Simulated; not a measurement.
# Cu4HoCd, r2SCAN: a self-consistent calculation at fixed positions

Program: an electronic-structure code (development build), plane waves with its own PAW datasets. The cell is a crystal's, with a point defect. It was generated, and needn't be a real material.

## Input

Lengths are in Å, energies in eV and positions fractional. Keys for the starting density, mixing and convergence are left out.

```yaml
crystal:
  lattice:
    - [-0.003582, 3.589873, 3.6276]
    - [3.610588, 0.003839, 3.620179]
    - [3.650645, 3.62251, -0.036219]
  atoms:
    - { symbol: Cu, position: [0.341001, 0.345339, 0.40979] }
    - { symbol: Cu, position: [0.99262, 0.42423, 0.261431] }
    - { symbol: Cu, position: [0.351394, 0.393262, 0.834619] }
    - { symbol: Cu, position: [0.413107, 0.879113, 0.307238] }
    - { symbol: Ho, position: [0.995559, 0.992742, 0.051656] }
    - { symbol: Cd, position: [0.752868, 0.741544, 0.759378] }
kpoints:
  mp_grid: { grid: [4, 4, 4], shift: [0.5, 0.0, 0.0] }
magnetization:
  spin_polarized: false
scf:
  occupations: { method: fermi_dirac, width: 0.0454 }
  lower_state_search: standard
hamiltonian:
  pseudopotentials: { kind: paw }
  xc: r2scan
basis:
  ecutwfc: 500
```

## Result

- Free energy: -46120.1061 eV per cell, -7686.6843 eV per atom (its zero depends on the PAW datasets)
- Energy extrapolated to zero smearing: -46120.0336 eV per cell
- Valence electrons: 117
- k-points at the start of the run: 32
- Spin: not polarised

Electrons near each atom are the smooth valence density's integral over a sphere (radii in Å: Cu 1.40, Ho 1.40, Cd 1.40). The spheres may overlap, only waves up to 11 Å⁻¹ are summed, and the values aren't ionic charges.

| Atom | Electrons |
|---|---|
| Cu 1 | 18.92 |
| Cu 2 | 19.24 |
| Cu 3 | 18.88 |
| Cu 4 | 18.67 |
| Ho 5 | 19.04 |
| Cd 6 | 18.86 |

Long-wave Fourier components of the smooth valence density, as its integral over the cell times exp(-iG·r), in electrons:

| h k l | d, Å | Re | Im |
|---|---|---|---|
| 0 0 1 | 4.229 | 3.93 | -15.6 |
| 1 0 0 | 4.178 | 0.25 | -18.3 |
| 1 1 1 | 4.173 | -6.02 | 2.81 |
| 0 1 0 | 4.167 | -9.44 | -3.21 |
| 1 1 0 | 3.642 | -24.5 | 7.81 |
| 0 1 1 | 3.632 | 2.18 | -3.98 |
| 1 0 1 | 3.604 | 2.42 | -2.32 |
| 1 0 -1 | 2.587 | 31.3 | 16.8 |
| 0 1 -1 | 2.572 | 17.8 | 10.2 |
| 1 1 2 | 2.571 | 20.7 | -1.56 |
| 1 2 1 | 2.557 | 21.8 | -14.5 |
| 2 1 1 | 2.552 | 30.3 | 8.11 |
| 1 -1 0 | 2.546 | 24.8 | 11.2 |
| 1 1 -1 | 2.207 | 35.9 | -0.13 |

This state isn't known to be the ground state.
